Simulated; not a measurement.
# S8Tb4K2Cu2, r2SCAN: a self-consistent calculation at fixed positions

Program: an electronic-structure code (development build), plane waves with its own PAW datasets. The cell is a slab in vacuum. It was generated, and needn't be a real material.

## Input

Lengths are in Å, energies in eV and positions fractional. Keys for the starting density, mixing and convergence are left out.

```yaml
crystal:
  lattice:
    - [15.308687, 0.0, 0.0]
    - [0.339002, -3.98431, 0.0]
    - [0.0, 0.0, 22.4204777]
  atoms:
    - { symbol: S, position: [0.606187, 0.114532, 0.54104154] }
    - { symbol: S, position: [0.168994, 0.406012, 0.48900886] }
    - { symbol: Tb, position: [0.800211, 0.126389, 0.55061182] }
    - { symbol: Tb, position: [0.291879, 0.383309, 0.56709994] }
    - { symbol: Tb, position: [0.983907, 0.478449, 0.47204429] }
    - { symbol: Tb, position: [0.475202, 0.224769, 0.45915099] }
    - { symbol: K, position: [0.742309, 0.108685, 0.38153879] }
    - { symbol: K, position: [0.239683, 0.863752, 0.3901594] }
    - { symbol: Cu, position: [0.672377, 0.653167, 0.49636109] }
    - { symbol: Cu, position: [0.112817, 0.927123, 0.52645194] }
    - { symbol: S, position: [0.209892, 0.883418, 0.6208823] }
    - { symbol: S, position: [0.811523, 0.549311, 0.48458167] }
    - { symbol: S, position: [0.583632, 0.658072, 0.40665399] }
    - { symbol: S, position: [0.969747, 0.968753, 0.54843583] }
    - { symbol: S, position: [0.982195, 0.97171, 0.3791177] }
    - { symbol: S, position: [0.39575, 0.783006, 0.52224234] }
kpoints:
  mp_grid: { grid: [2, 5, 1], shift: [0.5, 0.0, 0.0] }
magnetization:
  spin_polarized: false
scf:
  occupations: { method: cold, width: 0.1459 }
hamiltonian:
  pseudopotentials: { kind: paw }
  xc: r2scan
efield:
  axis: 3
  dipole_correction: true
basis:
  ecutwfc: 500
```

## Result

- Free energy: -63420.1411 eV per cell, -3963.7588 eV per atom (its zero depends on the PAW datasets)
- Energy extrapolated to zero smearing: -63420.1407 eV per cell
- Valence electrons: 180
- k-points at the start of the run: 5
- Spin: not polarised

Electrons near each atom are the smooth valence density's integral over a sphere (radii in Å: S 1.32, Tb 1.40, K 1.40, Cu 1.40). The spheres may overlap, only waves up to 11 Å⁻¹ are summed, and the values aren't ionic charges.

| Atom | Electrons |
|---|---|
| S 1 | 5.32 |
| S 2 | 5.49 |
| Tb 3 | 17.05 |
| Tb 4 | 16.88 |
| Tb 5 | 16.81 |
| Tb 6 | 16.76 |
| K 7 | 7.82 |
| K 8 | 7.81 |
| Cu 9 | 18.79 |
| Cu 10 | 18.68 |
| S 11 | 5.33 |
| S 12 | 5.79 |
| S 13 | 5.33 |
| S 14 | 5.52 |
| S 15 | 5.15 |
| S 16 | 5.47 |

Long-wave Fourier components of the smooth valence density, as the integral over the cell of the density times exp(-iG·r), in electrons:

| h k l | d, Å | Re | Im |
|---|---|---|---|
| 0 0 1 | 22.421 | -165 | -3.51 |
| 1 0 0 | 15.254 | 10.6 | 2.43 |
| 1 0 1 | 12.612 | 0.39 | -0.93 |
| 1 0 -1 | 12.612 | -19.2 | -6.66 |
| 0 0 2 | 11.210 | 127 | 1.93 |
| 1 0 2 | 9.033 | -7.87 | 0.93 |
| 1 0 -2 | 9.033 | 21.5 | 13.5 |
| 2 0 0 | 7.627 | -13.8 | -12.7 |
| 0 0 3 | 7.473 | -81.8 | 6.03 |
| 2 0 1 | 7.221 | 6.77 | -0.26 |
| 2 0 -1 | 7.221 | 13.0 | 24.7 |
| 1 0 3 | 6.711 | 8.11 | -1.08 |
| 1 0 -3 | 6.711 | -18.1 | -20.9 |
| 2 0 2 | 6.306 | 5.16 | 11.6 |

This state isn't known to be the ground state. Spin polarisation was switched off, and a magnetic state may lie much lower.
